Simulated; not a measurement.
# NSeH3, revPBE0: a self-consistent calculation at fixed positions

Program: an electronic-structure code (development build), plane waves with its own PAW datasets. The system is an isolated atom, molecule or cluster in a periodic box.

## Input

Lengths are in Å, energies in eV and positions fractional. Keys for the starting density, mixing and convergence are left out.

```yaml
crystal:
  lattice:
    - [9.577293, 0.0, 0.0]
    - [0.0, 10.892602, 0.0]
    - [0.0, 0.0, 10.037406]
  atoms:
    - { symbol: "N", position: [0.569342257, 0.551895671, 0.483143201] }
    - { symbol: Se, position: [0.421919077, 0.497651595, 0.597421617] }
    - { symbol: H, position: [0.578080923, 0.62902869, 0.499988826] }
    - { symbol: H, position: [0.537071515, 0.543364976, 0.402578383] }
    - { symbol: H, position: [0.446834687, 0.37097131, 0.594723835] }
kpoints:
  mp_grid: { grid: [1, 1, 1], shift: [0, 0, 0] }
magnetization:
  spin_polarized: false
scf:
  occupations: { method: cold, width: 0.0135 }
hamiltonian:
  pseudopotentials: { kind: paw }
  xc: revpbe0
basis:
  ecutwfc: 420
```

## Result

- Free energy: -5904.8888 eV per cell, -1180.9778 eV per atom (its zero depends on the PAW datasets)
- Valence electrons: 24
- k-points at the start of the run: 1
- Spin: not polarised

Electrons near each atom are the smooth valence density's integral over a sphere (radii in Å: N 1.02, Se 1.40, H 0.66). The spheres may overlap, only waves up to 11 Å⁻¹ are summed, and the values aren't ionic charges.

| Atom | Electrons |
|---|---|
| N 1 | 5.60 |
| Se 2 | 15.35 |
| H 3 | 1.33 |
| H 4 | 1.31 |
| H 5 | 0.77 |

Long-wave Fourier components of the smooth valence density, as its integral over the cell times exp(-iG·r), in electrons:

| h k l | d, Å | Re | Im |
|---|---|---|---|
| 0 1 0 | 10.893 | -22.4 | 1.55 |
| 0 0 1 | 10.037 | -19.9 | 8.34 |
| 1 0 0 | 9.577 | -20.4 | -4.77 |
| 0 1 1 | 7.381 | 19.3 | -9.55 |
| 0 1 -1 | 7.381 | 17.8 | 6.40 |
| 1 1 0 | 7.192 | 17.8 | 3.42 |
| 1 -1 0 | 7.192 | 20.3 | 6.06 |
| 1 0 1 | 6.929 | 21.3 | -3.71 |
| 1 0 -1 | 6.929 | 12.5 | 10.4 |
| 1 1 1 | 5.846 | -19.5 | 4.68 |
| 1 1 -1 | 5.846 | -9.70 | -8.71 |
| 1 -1 1 | 5.846 | -20.5 | 2.07 |
| 1 -1 -1 | 5.846 | -13.4 | -11.5 |
| 0 2 0 | 5.446 | 18.4 | -2.71 |

This state isn't known to be the ground state.
